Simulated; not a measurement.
# CBH2, a composed functional: a self-consistent calculation at fixed positions

Program: an electronic-structure code (development build), plane waves with its own PAW datasets. The system is an isolated atom, molecule or cluster in a periodic box.

## Input

Lengths are in Å, energies in eV and positions fractional. Keys for the starting density, mixing and convergence are left out.

```yaml
crystal:
  lattice:
    - [9.98456, 0.0, 0.0]
    - [0.0, 9.52383, 0.0]
    - [0.0, 0.0, 11.606177]
  atoms:
    - { symbol: C, position: [0.502017898, 0.53693318, 0.410824867], spin: 1.0 }
    - { symbol: B, position: [0.544516834, 0.521944965, 0.530712188], spin: 0.0 }
    - { symbol: H, position: [0.432298627, 0.46306682, 0.376212014], spin: 0.0 }
    - { symbol: H, position: [0.567701373, 0.512866019, 0.623787986], spin: 0.0 }
kpoints:
  mp_grid: { grid: [1, 1, 1], shift: [0, 0, 0] }
magnetization:
  spin_polarized: true
scf:
  occupations: { method: fermi_dirac }
hamiltonian:
  pseudopotentials: { kind: paw }
  xc: { preset: r2scan0, exx: 0.098 }
basis:
  ecutwfc: 500
```

## Result

- Free energy: -435.2060 eV per cell, -108.8015 eV per atom (its zero depends on the PAW datasets)
- Valence electrons: 9
- k-points at the start of the run: 1
- Spin: collinear
- Total spin moment of the cell: about 1.0 μB

Electrons near each atom are the smooth valence density's integral over a sphere (radii in Å: C 1.06, B 1.15, H 0.66). The spheres may overlap, only waves up to 11 Å⁻¹ are summed, and the values aren't ionic charges. The spin moments are the program's own, from other spheres that don't overlap.

| Atom | Electrons | Spin moment, μB |
|---|---|---|
| C 1 | 3.93 | 0.12 |
| B 2 | 3.14 | 0.03 |
| H 3 | 0.87 | -0.01 |
| H 4 | 0.84 | -0.01 |

Long-wave Fourier components of the smooth valence density, as its integral over the cell times exp(-iG·r), in electrons:

| h k l | d, Å | Re | Im |
|---|---|---|---|
| 0 0 1 | 11.606 | -7.40 | -1.66 |
| 1 0 0 | 9.985 | -8.24 | 0.82 |
| 0 1 0 | 9.524 | -8.24 | 1.21 |
| 1 0 1 | 7.569 | 6.20 | 0.86 |
| 1 0 -1 | 7.569 | 7.37 | -2.33 |
| 0 1 1 | 7.362 | 7.07 | 0.46 |
| 0 1 -1 | 7.362 | 6.48 | -2.48 |
| 1 1 0 | 6.891 | 7.32 | -1.87 |
| 1 -1 0 | 6.891 | 7.78 | 0.38 |
| 1 1 1 | 5.926 | -5.76 | 0.21 |
| 1 1 -1 | 5.926 | -6.30 | 3.00 |
| 1 -1 1 | 5.926 | -5.56 | -1.72 |
| 1 -1 -1 | 5.926 | -7.25 | 1.18 |
| 0 0 2 | 5.803 | 3.68 | 2.36 |

This state isn't known to be the ground state.
